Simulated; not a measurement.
# Rh4Eu2, BLYP: a self-consistent calculation at fixed positions

Program: an electronic-structure code (development build), plane waves with its own PAW datasets. The cell matches entry 1524593 of the Crystallography Open Database, at 1.001 times its volume per atom.

## Input

Lengths are in Å, energies in eV and positions fractional. Keys for the starting density, mixing and convergence are left out.

```yaml
crystal:
  lattice:
    - [0.0, 3.76227253, 3.76227253]
    - [3.76227253, 0.0, 3.76227253]
    - [3.76227253, 3.76227253, 0.0]
  atoms:
    - { symbol: Rh, position: [0.625, 0.625, 0.625] }
    - { symbol: Rh, position: [0.125, 0.625, 0.625] }
    - { symbol: Rh, position: [0.625, 0.625, 0.125] }
    - { symbol: Rh, position: [0.625, 0.125, 0.625] }
    - { symbol: Eu, position: [0.0, 0.0, 0.0] }
    - { symbol: Eu, position: [0.25, 0.25, 0.25] }
kpoints:
  mp_grid: { grid: [4, 4, 4], shift: [0.0, 0.0, 0.0] }
magnetization:
  spin_polarized: false
scf:
  occupations: { method: fermi_dirac }
  lower_state_search: "off"
hamiltonian:
  pseudopotentials: { kind: paw }
  xc: blyp
basis:
  ecutwfc: 420
```

## Result

- Free energy: -43234.5934 eV per cell, -7205.7656 eV per atom (its zero depends on the PAW datasets)
- Energy extrapolated to zero smearing: -43234.0636 eV per cell
- Valence electrons: 102
- k-points at the start of the run: 8
- Spin: not polarised

Electrons near each atom are the smooth valence density's integral over a sphere (radii in Å: Rh 1.40, Eu 1.40). The spheres may overlap, only waves up to 11 Å⁻¹ are summed, and the values aren't ionic charges.

| Atom | Electrons |
|---|---|
| Rh 1 | 16.42 |
| Rh 2 | 16.42 |
| Rh 3 | 16.42 |
| Rh 4 | 16.42 |
| Eu 5 | 14.91 |
| Eu 6 | 14.91 |

Long-wave Fourier components of the smooth valence density, as its integral over the cell times exp(-iG·r), in electrons:

| h k l | d, Å | Re | Im |
|---|---|---|---|
| 0 0 1 | 4.344 | -6.59 | 6.59 |
| 0 1 0 | 4.344 | -6.59 | 6.59 |
| 1 0 0 | 4.344 | -6.59 | 6.59 |
| 1 1 1 | 4.344 | -6.59 | -6.59 |
| 0 1 -1 | 2.660 | 17.0 | 0.00 |
| 1 0 -1 | 2.660 | 17.0 | 0.00 |
| 1 1 2 | 2.660 | 17.0 | 0.00 |
| 1 2 1 | 2.660 | 17.0 | 0.00 |
| 1 -1 0 | 2.660 | 17.0 | 0.00 |
| 2 1 1 | 2.660 | 17.0 | 0.00 |
| 0 1 2 | 2.269 | 18.4 | 18.4 |
| 0 2 1 | 2.269 | 18.4 | 18.4 |
| 1 0 2 | 2.269 | 18.4 | 18.4 |
| 1 1 -1 | 2.269 | 18.4 | -18.4 |

A later search on this cell and these settings reached a state 3.1 meV per atom lower, so the state above isn't the ground state.
